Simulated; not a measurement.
# TiP, CAM-B3LYP: a self-consistent calculation at fixed positions

Program: an electronic-structure code (development build), plane waves with its own PAW datasets. The cell is a known structure type with other elements put in, at an estimated volume. It was generated, and needn't be a real material.

## Input

Lengths are in Å, energies in eV and positions fractional. Keys for the starting density, mixing and convergence are left out.

```yaml
crystal:
  lattice:
    - [0.0, 2.724139, 2.724139]
    - [2.724139, 0.0, 2.724139]
    - [2.724139, 2.724139, 0.0]
  atoms:
    - { symbol: Ti, position: [0.0, 0.0, 0.0], spin: 1.0 }
    - { symbol: P, position: [0.25, 0.25, 0.25] }
kpoints:
  mp_grid: { grid: [6, 6, 6], shift: [0, 0, 0] }
magnetization:
  spin_polarized: true
scf:
  occupations: { method: cold, width: 0.2284 }
hamiltonian:
  pseudopotentials: { kind: paw }
  xc: cam_b3lyp
basis:
  ecutwfc: 420
```

## Result

- Free energy: -3265.9100 eV per cell, -1632.9550 eV per atom (its zero depends on the PAW datasets)
- Energy extrapolated to zero smearing: -3265.9100 eV per cell
- Valence electrons: 17
- k-points at the start of the run: 16
- Spin: collinear
- Total spin moment of the cell: about 1.0 μB

Electrons near each atom are the smooth valence density's integral over a sphere (radii in Å: Ti 1.40, P 1.39). The spheres may overlap, only waves up to 11 Å⁻¹ are summed, and the values aren't ionic charges. The spin moments are the program's own, from other spheres that don't overlap.

| Atom | Electrons | Spin moment, μB |
|---|---|---|
| Ti 1 | 11.07 | 0.83 |
| P 2 | 5.02 | -0.05 |

Long-wave Fourier components of the smooth valence density, as its integral over the cell times exp(-iG·r), in electrons:

| h k l | d, Å | Re | Im |
|---|---|---|---|
| 0 0 1 | 3.146 | 7.50 | -2.16 |
| 0 1 0 | 3.146 | 7.50 | -2.16 |
| 1 0 0 | 3.146 | 7.50 | -2.16 |
| 1 1 1 | 3.146 | 7.50 | 2.16 |
| 0 1 1 | 2.724 | 5.30 | 0.00 |
| 1 0 1 | 2.724 | 5.17 | 0.00 |
| 1 1 0 | 2.724 | 5.30 | 0.00 |
| 1 2 1 | 1.926 | 4.97 | 0.00 |
| 2 1 1 | 1.926 | 4.78 | 0.00 |
| 0 1 -1 | 1.926 | 4.78 | 0.00 |
| 1 0 -1 | 1.926 | 4.97 | 0.00 |
| 1 1 2 | 1.926 | 4.78 | 0.00 |
| 1 -1 0 | 1.926 | 4.78 | 0.00 |
| 0 1 2 | 1.643 | 3.61 | -0.17 |

This state isn't known to be the ground state.
